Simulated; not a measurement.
# Pt4Si4, a composed functional: a self-consistent calculation at fixed positions

Program: an electronic-structure code (development build), plane waves with its own PAW datasets. The cell is a known structure type with other elements put in, at an estimated volume. It was generated, and needn't be a real material.

## Input

Lengths are in Å, energies in eV and positions fractional. Keys for the starting density, mixing and convergence are left out.

```yaml
crystal:
  lattice:
    - [6.197554, 0.0, 0.0]
    - [0.0, 5.657933, 0.0]
    - [0.0, 0.0, 3.416587]
  atoms:
    - { symbol: Pt, position: [0.19, 0.007, 0.25] }
    - { symbol: Pt, position: [0.81, 0.993, 0.75] }
    - { symbol: Pt, position: [0.69, 0.493, 0.75] }
    - { symbol: Pt, position: [0.31, 0.507, 0.25] }
    - { symbol: Si, position: [0.57, 0.19, 0.25] }
    - { symbol: Si, position: [0.43, 0.81, 0.75] }
    - { symbol: Si, position: [0.07, 0.31, 0.75] }
    - { symbol: Si, position: [0.93, 0.69, 0.25] }
kpoints:
  mp_grid: { grid: [3, 3, 5], shift: [0.5, 0.0, 0.0] }
magnetization:
  spin_polarized: false
scf:
  occupations: { method: fermi_dirac }
  lower_state_search: "off"
hamiltonian:
  pseudopotentials: { kind: paw }
  xc:
    exchange: { pbe: { weight: 1.0, kappa: 0.989, mu: 0.2623 } }
    correlation: pbesol
basis:
  ecutwfc: 420
```

## Result

- Free energy: -53035.1283 eV per cell, -6629.3910 eV per atom (its zero depends on the PAW datasets)
- Energy extrapolated to zero smearing: -53035.0990 eV per cell
- Valence electrons: 88
- k-points at the start of the run: 12
- Spin: not polarised

Electrons near each atom are the smooth valence density's integral over a sphere (radii in Å: Pt 1.40, Si 1.40). The spheres may overlap, only waves up to 11 Å⁻¹ are summed, and the values aren't ionic charges.

| Atom | Electrons |
|---|---|
| Pt 1 | 17.30 |
| Pt 2 | 17.30 |
| Pt 3 | 17.30 |
| Pt 4 | 17.30 |
| Si 5 | 3.71 |
| Si 6 | 3.71 |
| Si 7 | 3.71 |
| Si 8 | 3.71 |

Long-wave Fourier components of the smooth valence density, as its integral over the cell times exp(-iG·r), in electrons:

| h k l | d, Å | Re | Im |
|---|---|---|---|
| 1 1 0 | 4.178 | 17.4 | 0.00 |
| 1 -1 0 | 4.178 | 17.4 | 0.00 |
| 2 0 0 | 3.099 | -29.8 | 0.00 |
| 1 0 1 | 2.992 | -38.5 | 0.00 |
| 1 0 -1 | 2.992 | 38.5 | 0.00 |
| 0 2 0 | 2.829 | 38.4 | 0.00 |
| 2 1 0 | 2.718 | -3.32 | 0.00 |
| 2 -1 0 | 2.718 | 3.32 | 0.00 |
| 1 1 1 | 2.645 | 1.68 | 0.00 |
| 1 1 -1 | 2.645 | -1.68 | 0.00 |
| 1 -1 1 | 2.645 | -1.68 | 0.00 |
| 1 -1 -1 | 2.645 | 1.68 | 0.00 |
| 1 2 0 | 2.574 | -2.30 | 0.00 |
| 1 -2 0 | 2.574 | 2.30 | 0.00 |

This state isn't known to be the ground state.
